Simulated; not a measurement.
# Ca2W2I2, BLYP with spin-orbit coupling: a self-consistent calculation at fixed positions

Program: an electronic-structure code (development build), plane waves with its own PAW datasets. The cell is a known structure type with other elements put in, at an estimated volume. It was generated, and needn't be a real material.

## Input

Lengths are in Å, energies in eV and positions fractional. Keys for the starting density, mixing and convergence are left out.

```yaml
crystal:
  lattice:
    - [4.191601, 0.0, 0.0]
    - [0.0, 4.191601, 0.0]
    - [0.0, 0.0, 9.205873]
  atoms:
    - { symbol: Ca, position: [0.0, 0.5, 0.16] }
    - { symbol: Ca, position: [0.5, 0.0, 0.84] }
    - { symbol: W, position: [0.0, 0.0, 0.0] }
    - { symbol: W, position: [0.5, 0.5, 0.0] }
    - { symbol: I, position: [0.0, 0.5, 0.675] }
    - { symbol: I, position: [0.5, 0.0, 0.325] }
kpoints:
  mp_grid: { grid: [4, 4, 2], shift: [0.5, 0.5, 0.5] }
magnetization:
  noncollinear: true
  spin_orbit: true
scf:
  occupations: { method: fermi_dirac }
hamiltonian:
  pseudopotentials: { kind: paw_fr }
  xc: blyp
basis:
  ecutwfc: 420
```

## Result

- Free energy: -39572.7006 eV per cell, -6595.4501 eV per atom (its zero depends on the PAW datasets)
- Energy extrapolated to zero smearing: -39572.5720 eV per cell
- Valence electrons: 82
- k-points at the start of the run: 3
- Spin: spinor wavefunctions, with every site's spin moment under 0.01 μB

Electrons near each atom are the smooth valence density's integral over a sphere (radii in Å: Ca 1.40, W 1.40, I 1.40). The spheres may overlap, only waves up to 11 Å⁻¹ are summed, and the values aren't ionic charges.

| Atom | Electrons |
|---|---|
| Ca 1 | 9.15 |
| Ca 2 | 9.15 |
| W 3 | 12.63 |
| W 4 | 12.63 |
| I 5 | 15.09 |
| I 6 | 15.09 |

Long-wave Fourier components of the smooth valence density, as its integral over the cell times exp(-iG·r), in electrons:

| h k l | d, Å | Re | Im |
|---|---|---|---|
| 0 0 1 | 9.206 | 21.4 | 0.00 |
| 0 0 2 | 4.603 | -0.96 | 0.00 |
| 0 1 1 | 3.815 | 0.00 | -10.2 |
| 0 1 -1 | 3.815 | 0.00 | 10.2 |
| 1 0 1 | 3.815 | 0.00 | 10.2 |
| 1 0 -1 | 3.815 | 0.00 | -10.2 |
| 0 1 2 | 3.099 | 0.00 | 27.5 |
| 0 1 -2 | 3.099 | 0.00 | -27.5 |
| 1 0 2 | 3.099 | 0.00 | -27.5 |
| 1 0 -2 | 3.099 | 0.00 | 27.5 |
| 0 0 3 | 3.069 | 24.0 | 0.00 |
| 1 1 0 | 2.964 | -16.7 | 0.00 |
| 1 -1 0 | 2.964 | -16.7 | 0.00 |
| 1 1 1 | 2.821 | 16.6 | 0.00 |

A later search on this cell and these settings reached a state 13 meV per atom lower, so the state above isn't the ground state.
